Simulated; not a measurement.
# Sr2Ga2H2Si2, a composed functional: a self-consistent calculation at fixed positions

Program: an electronic-structure code (development build), plane waves with its own PAW datasets. The cell is strained, with displaced atoms. It was generated, and needn't be a real material.

## Input

Lengths are in Å, energies in eV and positions fractional. Keys for the starting density, mixing and convergence are left out.

```yaml
crystal:
  lattice:
    - [6.29918, 3.644763, 0.031195]
    - [-2.10822, 3.659474, -0.000575]
    - [0.018974, 0.010161, 5.153888]
  atoms:
    - { symbol: Sr, position: [0.001201, 0.015675, 0.00124] }
    - { symbol: Sr, position: [0.504609, 0.476997, 0.992008] }
    - { symbol: Ga, position: [0.327394, 0.999881, 0.563361] }
    - { symbol: Ga, position: [0.837989, 0.501837, 0.539677] }
    - { symbol: H, position: [0.330034, 0.979251, 0.914726] }
    - { symbol: H, position: [0.826666, 0.502316, 0.889594] }
    - { symbol: Si, position: [0.1781, 0.515026, 0.44303] }
    - { symbol: Si, position: [0.668616, 0.991442, 0.454585] }
kpoints:
  mp_grid: { grid: [3, 4, 4], shift: [0.0, 0.5, 0.0] }
magnetization:
  spin_polarized: false
scf:
  occupations: { method: gaussian, width: 0.0775 }
  lower_state_search: "off"
hamiltonian:
  pseudopotentials: { kind: paw }
  xc:
    exchange: { pbe: { weight: 1.0, kappa: 0.524, mu: 0.1257 } }
    correlation: pbe
basis:
  ecutwfc: 420
```

## Result

- Free energy: -15712.7087 eV per cell, -1964.0886 eV per atom (its zero depends on the PAW datasets)
- Energy extrapolated to zero smearing: -15712.7087 eV per cell
- Valence electrons: 56
- k-points at the start of the run: 24
- Spin: not polarised

Electrons near each atom are the smooth valence density's integral over a sphere (radii in Å: Sr 1.40, Ga 1.40, H 0.66, Si 1.40). The spheres may overlap, only waves up to 11 Å⁻¹ are summed, and the values aren't ionic charges.

| Atom | Electrons |
|---|---|
| Sr 1 | 8.01 |
| Sr 2 | 8.03 |
| Ga 3 | 12.19 |
| Ga 4 | 12.17 |
| H 5 | 0.65 |
| H 6 | 0.65 |
| Si 7 | 3.26 |
| Si 8 | 3.24 |

Long-wave Fourier components of the smooth valence density, as its integral over the cell times exp(-iG·r), in electrons:

| h k l | d, Å | Re | Im |
|---|---|---|---|
| 1 0 0 | 7.277 | 0.50 | -0.29 |
| 0 0 1 | 5.154 | -10.3 | 6.76 |
| 0 1 0 | 4.223 | 0.04 | -0.98 |
| 1 0 1 | 4.223 | 0.39 | -0.92 |
| 1 0 -1 | 4.189 | -1.88 | 0.87 |
| 1 1 0 | 3.656 | -1.04 | -15.5 |
| 1 -1 0 | 3.650 | -1.20 | -16.1 |
| 2 0 0 | 3.639 | -1.75 | 15.2 |
| 0 1 -1 | 3.267 | 0.49 | -2.47 |
| 0 1 1 | 3.266 | 0.52 | -0.40 |
| 1 1 1 | 2.987 | 24.4 | 9.36 |
| 1 -1 1 | 2.985 | 24.2 | 9.14 |
| 2 0 1 | 2.984 | 12.1 | -15.3 |
| 1 1 -1 | 2.976 | 11.7 | 14.7 |

This state isn't known to be the ground state.
